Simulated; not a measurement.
# TlCrO4, a composed functional: a self-consistent calculation at fixed positions

Program: an electronic-structure code (development build), plane waves with its own PAW datasets. The cell is a known structure type with other elements put in, at an estimated volume. It was generated, and needn't be a real material.

## Input

Lengths are in Å, energies in eV and positions fractional. Keys for the starting density, mixing and convergence are left out.

```yaml
crystal:
  lattice:
    - [3.46647059, 0.0, 0.0]
    - [0.0, 3.46647059, 0.0]
    - [0.0, 0.0, 6.09955509]
  atoms:
    - { symbol: Tl, position: [0.5, 0.5, 0.5] }
    - { symbol: Cr, position: [0.0, 0.0, 0.0] }
    - { symbol: O, position: [0.5, 0.0, 0.0] }
    - { symbol: O, position: [0.0, 0.5, 0.0] }
    - { symbol: O, position: [0.0, 0.0, 0.2728] }
    - { symbol: O, position: [0.0, 0.0, 0.7272] }
kpoints:
  mp_grid: { grid: [5, 5, 3], shift: [0.0, 0.0, 0.0] }
magnetization:
  spin_polarized: false
scf:
  occupations: { method: fermi_dirac, width: 0.0161 }
  lower_state_search: "off"
hamiltonian:
  pseudopotentials: { kind: paw }
  xc: { exchange: { pbe: 0.5, slater: 0.5 }, correlation: vwn5 }
basis:
  ecutwfc: 420
```

## Result

- Free energy: -16963.8320 eV per cell, -2827.3053 eV per atom (its zero depends on the PAW datasets)
- Energy extrapolated to zero smearing: -16963.8278 eV per cell
- Valence electrons: 51
- k-points at the start of the run: 12
- Spin: not polarised

Electrons near each atom are the smooth valence density's integral over a sphere (radii in Å: Tl 1.40, Cr 1.40, O 0.95). The spheres may overlap, only waves up to 11 Å⁻¹ are summed, and the values aren't ionic charges.

| Atom | Electrons |
|---|---|
| Tl 1 | 11.08 |
| Cr 2 | 17.64 |
| O 3 | 5.77 |
| O 4 | 5.77 |
| O 5 | 5.64 |
| O 6 | 5.64 |

Long-wave Fourier components of the smooth valence density, as its integral over the cell times exp(-iG·r), in electrons:

| h k l | d, Å | Re | Im |
|---|---|---|---|
| 0 0 1 | 6.100 | 11.1 | 0.00 |
| 0 1 0 | 3.466 | 11.7 | 0.00 |
| 1 0 0 | 3.466 | 11.7 | 0.00 |
| 0 0 2 | 3.050 | 16.7 | 0.00 |
| 0 1 1 | 3.014 | 14.8 | 0.00 |
| 0 1 -1 | 3.014 | 14.8 | 0.00 |
| 1 0 1 | 3.014 | 14.8 | 0.00 |
| 1 0 -1 | 3.014 | 14.8 | 0.00 |
| 1 1 0 | 2.451 | 13.3 | 0.00 |
| 1 -1 0 | 2.451 | 13.3 | 0.00 |
| 0 1 2 | 2.290 | -4.24 | 0.00 |
| 0 1 -2 | 2.290 | -4.24 | 0.00 |
| 1 0 2 | 2.290 | -4.24 | 0.00 |
| 1 0 -2 | 2.290 | -4.24 | 0.00 |

This state isn't known to be the ground state.
